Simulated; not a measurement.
# RbH, PBE: a self-consistent calculation at fixed positions

Program: an electronic-structure code (development build), plane waves with its own PAW datasets. The cell matches entry 9008709 of the Crystallography Open Database, at 0.991 times its volume per atom.

## Input

Lengths are in Å, energies in eV and positions fractional. Keys for the starting density, mixing and convergence are left out.

```yaml
crystal:
  lattice:
    - [0.0, 3.009632, 3.009632]
    - [3.009632, 0.0, 3.009632]
    - [3.009632, 3.009632, 0.0]
  atoms:
    - { symbol: Rb, position: [0.0, 0.0, 0.0] }
    - { symbol: H, position: [0.5, 0.5, 0.5] }
kpoints:
  mp_grid: { grid: [5, 5, 5], shift: [0.0, 0.0, 0.0] }
magnetization:
  spin_polarized: false
scf:
  occupations: { method: fermi_dirac }
  lower_state_search: "off"
hamiltonian:
  pseudopotentials: { kind: paw }
  xc: pbe
basis:
  ecutwfc: 420
```

## Result

- Free energy: -3283.5416 eV per cell, -1641.7708 eV per atom (its zero depends on the PAW datasets)
- Energy extrapolated to zero smearing: -3283.5416 eV per cell
- Valence electrons: 10
- k-points at the start of the run: 10
- Spin: not polarised

Electrons near each atom are the smooth valence density's integral over a sphere (radii in Å: Rb 1.40, H 0.66). The spheres may overlap, only waves up to 11 Å⁻¹ are summed, and the values aren't ionic charges.

| Atom | Electrons |
|---|---|
| Rb 1 | 7.46 |
| H 2 | 0.60 |

Long-wave Fourier components of the smooth valence density, as its integral over the cell times exp(-iG·r), in electrons:

| h k l | d, Å | Re | Im |
|---|---|---|---|
| 0 1 0 | 3.475 | 3.98 | 0.00 |
| 1 0 0 | 3.475 | 3.98 | 0.00 |
| 0 0 1 | 3.475 | 3.98 | 0.00 |
| 1 1 1 | 3.475 | 3.98 | 0.00 |
| 0 1 1 | 3.010 | 5.07 | 0.00 |
| 1 0 1 | 3.010 | 5.07 | 0.00 |
| 1 1 0 | 3.010 | 5.07 | 0.00 |
| 1 -1 0 | 2.128 | 2.68 | 0.00 |
| 0 1 -1 | 2.128 | 2.68 | 0.00 |
| 1 0 -1 | 2.128 | 2.68 | 0.00 |
| 1 2 1 | 2.128 | 2.68 | 0.00 |
| 2 1 1 | 2.128 | 2.68 | 0.00 |
| 1 1 2 | 2.128 | 2.68 | 0.00 |
| 0 2 1 | 1.815 | 0.97 | 0.00 |

This state isn't known to be the ground state.
